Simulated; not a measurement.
# SnSe4Cu2Zn, PBE: a self-consistent calculation at fixed positions

Program: an electronic-structure code (development build), plane waves with its own PAW datasets. The cell is strained, with displaced atoms. It was generated, and needn't be a real material.

## Input

Lengths are in Å, energies in eV and positions fractional. Keys for the starting density, mixing and convergence are left out.

```yaml
crystal:
  lattice:
    - [-0.039568, 5.645762, -0.075408]
    - [5.716955, -0.039568, -0.040539]
    - [2.879095, 2.878249, -5.720951]
  atoms:
    - { symbol: Sn, position: [0.498735, 0.496774, 0.998421] }
    - { symbol: Se, position: [0.626701, 0.628476, 0.261878] }
    - { symbol: Se, position: [0.369268, 0.889007, 0.742044] }
    - { symbol: Se, position: [0.116339, 0.103576, 0.2572] }
    - { symbol: Se, position: [0.888196, 0.364949, 0.747884] }
    - { symbol: Cu, position: [0.749408, 0.254096, 0.505714] }
    - { symbol: Cu, position: [0.252174, 0.750249, 0.499763] }
    - { symbol: Zn, position: [0.991901, 0.997903, 0.006015] }
kpoints:
  mp_grid: { grid: [4, 4, 3], shift: [0.0, 0.0, 0.5] }
magnetization:
  spin_polarized: false
scf:
  occupations: { method: fermi_dirac }
  lower_state_search: "off"
hamiltonian:
  pseudopotentials: { kind: paw }
  xc: pbe
basis:
  ecutwfc: 420
```

## Result

- Free energy: -44472.7560 eV per cell, -5559.0945 eV per atom (its zero depends on the PAW datasets)
- Energy extrapolated to zero smearing: -44472.7470 eV per cell
- Valence electrons: 128
- k-points at the start of the run: 26
- Spin: not polarised

Electrons near each atom are the smooth valence density's integral over a sphere (radii in Å: Sn 1.40, Se 1.40, Cu 1.40, Zn 1.40). The spheres may overlap, only waves up to 11 Å⁻¹ are summed, and the values aren't ionic charges.

| Atom | Electrons |
|---|---|
| Sn 1 | 12.30 |
| Se 2 | 15.14 |
| Se 3 | 15.13 |
| Se 4 | 15.16 |
| Se 5 | 15.16 |
| Cu 6 | 18.53 |
| Cu 7 | 18.59 |
| Zn 8 | 11.43 |

Long-wave Fourier components of the smooth valence density, as its integral over the cell times exp(-iG·r), in electrons:

| h k l | d, Å | Re | Im |
|---|---|---|---|
| 0 0 1 | 5.661 | -15.3 | 0.34 |
| 0 1 1 | 5.133 | 3.17 | -1.30 |
| 1 0 1 | 5.106 | 1.27 | 0.51 |
| 0 1 0 | 5.073 | 1.71 | 0.04 |
| 1 0 0 | 4.998 | 0.68 | -0.10 |
| 1 -1 0 | 4.045 | -12.8 | -0.64 |
| 1 1 1 | 3.988 | -12.8 | 1.22 |
| 1 1 2 | 3.306 | 48.2 | 44.7 |
| 1 -1 1 | 3.305 | 46.2 | -46.1 |
| 1 -1 -1 | 3.277 | 48.1 | 47.0 |
| 1 1 0 | 3.216 | 48.2 | -45.0 |
| 1 0 2 | 3.177 | -1.57 | 0.10 |
| 0 1 2 | 3.171 | -3.70 | -1.82 |
| 0 1 -1 | 3.129 | -2.58 | -0.17 |

This state isn't known to be the ground state.
